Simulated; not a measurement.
# H2O4In2, PBEsol with spin-orbit coupling: a self-consistent calculation at fixed positions

Program: an electronic-structure code (development build), plane waves with its own PAW datasets. The cell matches entry 1527723 of the Crystallography Open Database, at 1.047 times its volume per atom.

## Input

Lengths are in Å, energies in eV and positions fractional. Keys for the starting density, mixing and convergence are left out.

```yaml
crystal:
  lattice:
    - [5.340926, 0.0, 0.0]
    - [0.0, 4.630156, 0.0]
    - [0.0, 0.0, 3.32031]
  atoms:
    - { symbol: H, position: [0.52, 0.213, 0.0] }
    - { symbol: H, position: [0.02, 0.787, 0.5] }
    - { symbol: O, position: [0.636, 0.018, 0.0] }
    - { symbol: O, position: [0.136, 0.982, 0.5] }
    - { symbol: O, position: [0.362, 0.478, 0.0] }
    - { symbol: O, position: [0.862, 0.522, 0.5] }
    - { symbol: In, position: [0.0, 0.26438, 0.0] }
    - { symbol: In, position: [0.5, 0.73562, 0.5] }
kpoints:
  mp_grid: { grid: [4, 4, 5], shift: [0.5, 0.5, 0.0] }
magnetization:
  noncollinear: true
  spin_orbit: true
scf:
  occupations: { method: fermi_dirac }
hamiltonian:
  pseudopotentials: { kind: paw_fr }
  xc: pbesol
basis:
  ecutwfc: 420
```

## Result

- Free energy: -13330.6465 eV per cell, -1666.3308 eV per atom (its zero depends on the PAW datasets)
- Energy extrapolated to zero smearing: -13330.6465 eV per cell
- Valence electrons: 52
- k-points at the start of the run: 12
- Spin: spinor wavefunctions, with every site's spin moment under 0.01 μB

Electrons near each atom are the smooth valence density's integral over a sphere (radii in Å: H 0.66, O 0.95, In 1.40). The spheres may overlap, only waves up to 11 Å⁻¹ are summed, and the values aren't ionic charges.

| Atom | Electrons |
|---|---|
| H 1 | 0.83 |
| H 2 | 0.83 |
| O 3 | 5.76 |
| O 4 | 5.76 |
| O 5 | 5.66 |
| O 6 | 5.66 |
| In 7 | 11.56 |
| In 8 | 11.56 |

Long-wave Fourier components of the smooth valence density, as its integral over the cell times exp(-iG·r), in electrons:

| h k l | d, Å | Re | Im |
|---|---|---|---|
| 0 1 0 | 4.630 | -1.49 | 0.00 |
| 1 1 0 | 3.498 | -0.03 | -14.1 |
| 1 -1 0 | 3.498 | 0.03 | 14.1 |
| 1 0 1 | 2.820 | 2.05 | 0.01 |
| 1 0 -1 | 2.820 | 2.05 | 0.01 |
| 0 1 1 | 2.698 | 0.00 | -16.6 |
| 0 1 -1 | 2.698 | 0.00 | -16.6 |
| 2 0 0 | 2.671 | 11.9 | -0.24 |
| 1 1 1 | 2.408 | -1.38 | 11.4 |
| 1 1 -1 | 2.408 | -1.38 | 11.4 |
| 1 -1 1 | 2.408 | -1.38 | 11.4 |
| 1 -1 -1 | 2.408 | -1.38 | 11.4 |
| 0 2 0 | 2.315 | 1.83 | 0.00 |
| 2 1 0 | 2.313 | -0.70 | -14.2 |

This state isn't known to be the ground state.
